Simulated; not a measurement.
# Pu4, PBE: a self-consistent calculation at fixed positions

Program: an electronic-structure code (development build), plane waves with its own PAW datasets. The cell matches entry 9008588 of the Crystallography Open Database, at 1.029 times its volume per atom.

## Input

Lengths are in Å, energies in eV and positions fractional. Keys for the starting density, mixing and convergence are left out.

```yaml
crystal:
  lattice:
    - [1.59437998, 2.91154672, 10.2587073]
    - [3.18875996, 2.91154672, 5.12935365]
    - [1.59437998, 5.82309343, 5.12935365]
  atoms:
    - { symbol: Pu, position: [0.0, 0.0, 0.0] }
    - { symbol: Pu, position: [0.5, 0.5, 0.5] }
    - { symbol: Pu, position: [0.125, 0.125, 0.125] }
    - { symbol: Pu, position: [0.625, 0.625, 0.625] }
kpoints:
  mp_grid: { grid: [4, 8, 6], shift: [0.5, 0.0, 0.0] }
magnetization:
  spin_polarized: true
scf:
  occupations: { method: fermi_dirac, width: 0.0182 }
hamiltonian:
  pseudopotentials: { kind: paw }
  xc: pbe
basis:
  ecutwfc: 420
```

## Result

- Free energy: -60286.6289 eV per cell, -15071.6572 eV per atom (its zero depends on the PAW datasets)
- Energy extrapolated to zero smearing: -60286.6176 eV per cell
- Valence electrons: 64
- k-points at the start of the run: 96 (the crystal's symmetry wasn't imposed)
- Spin: collinear
- Total spin moment of the cell: about 0.0 μB

Electrons near each atom are the smooth valence density's integral over a sphere (radii in Å: Pu 1.40). The spheres may overlap, only waves up to 11 Å⁻¹ are summed, and the values aren't ionic charges. The spin moments are the program's own, from other spheres that don't overlap.

| Atom | Electrons | Spin moment, μB |
|---|---|---|
| Pu 1 | 13.58 | 4.76 |
| Pu 2 | 13.58 | -4.76 |
| Pu 3 | 13.58 | -4.76 |
| Pu 4 | 13.58 | 4.76 |

Long-wave Fourier components of the smooth valence density, as the integral over the cell of the density times exp(-iG·r), in electrons:

| h k l | d, Å | Re | Im |
|---|---|---|---|
| 1 1 2 | 2.912 | 0.00 | -0.03 |
| 2 2 2 | 2.698 | 12.6 | 12.6 |
| 0 1 1 | 2.698 | 12.7 | -12.7 |
| 1 0 1 | 2.698 | 12.7 | -12.7 |
| 1 1 0 | 2.698 | 12.7 | -12.7 |
| 4 2 2 | 2.565 | 23.3 | 0.00 |
| 3 2 3 | 2.532 | 22.8 | 0.00 |
| 1 0 -1 | 2.532 | 22.9 | 0.00 |
| 4 3 3 | 2.165 | 8.37 | -8.37 |
| 2 0 0 | 2.165 | 8.39 | -8.39 |
| 3 1 2 | 2.165 | 8.36 | 8.36 |
| 3 2 1 | 2.165 | 8.36 | 8.36 |
| 3 1 0 | 1.925 | 0.00 | -0.02 |
| 6 4 4 | 1.654 | 3.70 | 3.70 |

This state isn't known to be the ground state. An open f shell has many self-consistent states, and a run often ends in a higher one.
